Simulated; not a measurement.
# S4Li2Os2, r2SCAN: a self-consistent calculation at fixed positions

Program: an electronic-structure code (development build), plane waves with its own PAW datasets. The cell is a known structure type with other elements put in, at an estimated volume. It was generated, and needn't be a real material.

## Input

Lengths are in Å, energies in eV and positions fractional. Keys for the starting density, mixing and convergence are left out.

```yaml
crystal:
  lattice:
    - [1.655462, 2.867344, 0.0]
    - [-1.655462, 2.867344, 0.0]
    - [0.0, 0.0, 12.822255]
  atoms:
    - { symbol: S, position: [0.3333, 0.3334, 0.128] }
    - { symbol: S, position: [0.6666, 0.6667, 0.628] }
    - { symbol: S, position: [0.3333, 0.3334, 0.372] }
    - { symbol: S, position: [0.6667, 0.6667, 0.872] }
    - { symbol: Li, position: [0.0, 0.0, 0.0] }
    - { symbol: Li, position: [0.0, 0.0, 0.5] }
    - { symbol: Os, position: [0.0, 0.0, 0.25] }
    - { symbol: Os, position: [0.0, 0.0, 0.75] }
kpoints:
  mp_grid: { grid: [6, 6, 2], shift: [0.0, 0.0, 0.5] }
magnetization:
  spin_polarized: false
scf:
  occupations: { method: fermi_dirac, width: 0.0384 }
  lower_state_search: "off"
hamiltonian:
  pseudopotentials: { kind: paw }
  xc: r2scan
basis:
  ecutwfc: 500
```

## Result

- Free energy: -26830.0995 eV per cell, -3353.7624 eV per atom (its zero depends on the PAW datasets)
- Energy extrapolated to zero smearing: -26830.0777 eV per cell
- Valence electrons: 62
- k-points at the start of the run: 21
- Spin: not polarised

Electrons near each atom are the smooth valence density's integral over a sphere (radii in Å: S 1.32, Li 1.40, Os 1.40). The spheres may overlap, only waves up to 11 Å⁻¹ are summed, and the values aren't ionic charges.

| Atom | Electrons |
|---|---|
| S 1 | 5.50 |
| S 2 | 5.50 |
| S 3 | 5.50 |
| S 4 | 5.50 |
| Li 5 | 2.91 |
| Li 6 | 2.91 |
| Os 7 | 14.85 |
| Os 8 | 14.85 |

Long-wave Fourier components of the smooth valence density, as its integral over the cell times exp(-iG·r), in electrons:

| h k l | d, Å | Re | Im |
|---|---|---|---|
| 0 0 2 | 6.411 | -23.5 | 0.00 |
| 0 0 4 | 3.206 | 11.8 | 0.00 |
| 0 1 0 | 2.867 | 16.1 | 0.00 |
| 1 0 0 | 2.867 | 16.1 | 0.00 |
| 1 1 0 | 2.867 | 16.1 | 0.00 |
| 0 1 1 | 2.798 | -5.68 | 0.00 |
| 0 1 -1 | 2.798 | 5.68 | 0.00 |
| 1 1 1 | 2.798 | 5.68 | 0.00 |
| 1 1 -1 | 2.798 | -5.68 | 0.00 |
| 1 0 1 | 2.798 | -5.68 | 0.00 |
| 1 0 -1 | 2.798 | 5.68 | 0.00 |
| 0 1 2 | 2.618 | -12.0 | 0.00 |
| 0 1 -2 | 2.618 | -12.0 | 0.00 |
| 1 1 2 | 2.618 | -12.0 | 0.00 |

This state isn't known to be the ground state.
